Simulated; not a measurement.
# Au4Eu2Si4, PBE: a self-consistent calculation at fixed positions

Program: an electronic-structure code (development build), plane waves with its own PAW datasets. The cell is strained, with displaced atoms. It was generated, and needn't be a real material.

## Input

Lengths are in Å, energies in eV and positions fractional. Keys for the starting density, mixing and convergence are left out.

```yaml
crystal:
  lattice:
    - [-2.193831, 6.557428, 5.075148]
    - [4.343685, -0.01435, -0.000398]
    - [2.16513, 2.18868, -5.09121]
  atoms:
    - { symbol: Au, position: [0.389154, 0.325779, 0.889648] }
    - { symbol: Au, position: [0.88005, 0.293651, 0.398633] }
    - { symbol: Au, position: [0.115323, 0.741384, 0.631007] }
    - { symbol: Au, position: [0.667415, 0.811316, 0.150975] }
    - { symbol: Eu, position: [0.001922, 0.981327, 0.029198] }
    - { symbol: Eu, position: [0.487992, 0.025461, 0.497905] }
    - { symbol: Si, position: [0.174476, 0.340559, 0.406862] }
    - { symbol: Si, position: [0.700341, 0.380657, 0.896475] }
    - { symbol: Si, position: [0.335957, 0.625746, 0.098992] }
    - { symbol: Si, position: [0.797395, 0.584782, 0.548503] }
kpoints:
  mp_grid: { grid: [3, 5, 4], shift: [0.0, 0.5, 0.5] }
magnetization:
  spin_polarized: false
scf:
  occupations: { method: fermi_dirac }
  lower_state_search: "off"
hamiltonian:
  pseudopotentials: { kind: paw }
  xc: pbe
basis:
  ecutwfc: 420
```

## Result

- Free energy: -72664.2037 eV per cell, -7266.4204 eV per atom (its zero depends on the PAW datasets)
- Energy extrapolated to zero smearing: -72663.3361 eV per cell
- Valence electrons: 126
- k-points at the start of the run: 30
- Spin: not polarised

Electrons near each atom are the smooth valence density's integral over a sphere (radii in Å: Au 1.40, Eu 1.40, Si 1.40). The spheres may overlap, only waves up to 11 Å⁻¹ are summed, and the values aren't ionic charges.

| Atom | Electrons |
|---|---|
| Au 1 | 17.99 |
| Au 2 | 18.19 |
| Au 3 | 17.98 |
| Au 4 | 18.15 |
| Eu 5 | 14.73 |
| Eu 6 | 14.72 |
| Si 7 | 3.49 |
| Si 8 | 3.54 |
| Si 9 | 3.50 |
| Si 10 | 4.25 |

Long-wave Fourier components of the smooth valence density, as its integral over the cell times exp(-iG·r), in electrons:

| h k l | d, Å | Re | Im |
|---|---|---|---|
| 1 0 0 | 8.024 | 3.59 | 3.55 |
| 0 0 1 | 5.369 | -2.84 | -3.86 |
| 1 0 -1 | 5.087 | -35.0 | 1.16 |
| 1 0 1 | 4.023 | 17.8 | -2.42 |
| 2 0 0 | 4.012 | 16.3 | 3.45 |
| 1 -1 -1 | 3.995 | 24.9 | 6.59 |
| 0 1 0 | 3.994 | 12.1 | -0.06 |
| 1 -1 0 | 3.832 | 0.11 | -1.55 |
| 0 1 1 | 3.813 | 2.61 | -5.95 |
| 2 0 -1 | 3.684 | -3.93 | -4.91 |
| 2 -1 -1 | 3.379 | -0.77 | -2.24 |
| 1 1 0 | 3.365 | -1.47 | 10.3 |
| 2 -1 0 | 3.092 | -23.4 | -4.15 |
| 1 1 1 | 3.072 | -16.6 | 19.8 |

This state isn't known to be the ground state.
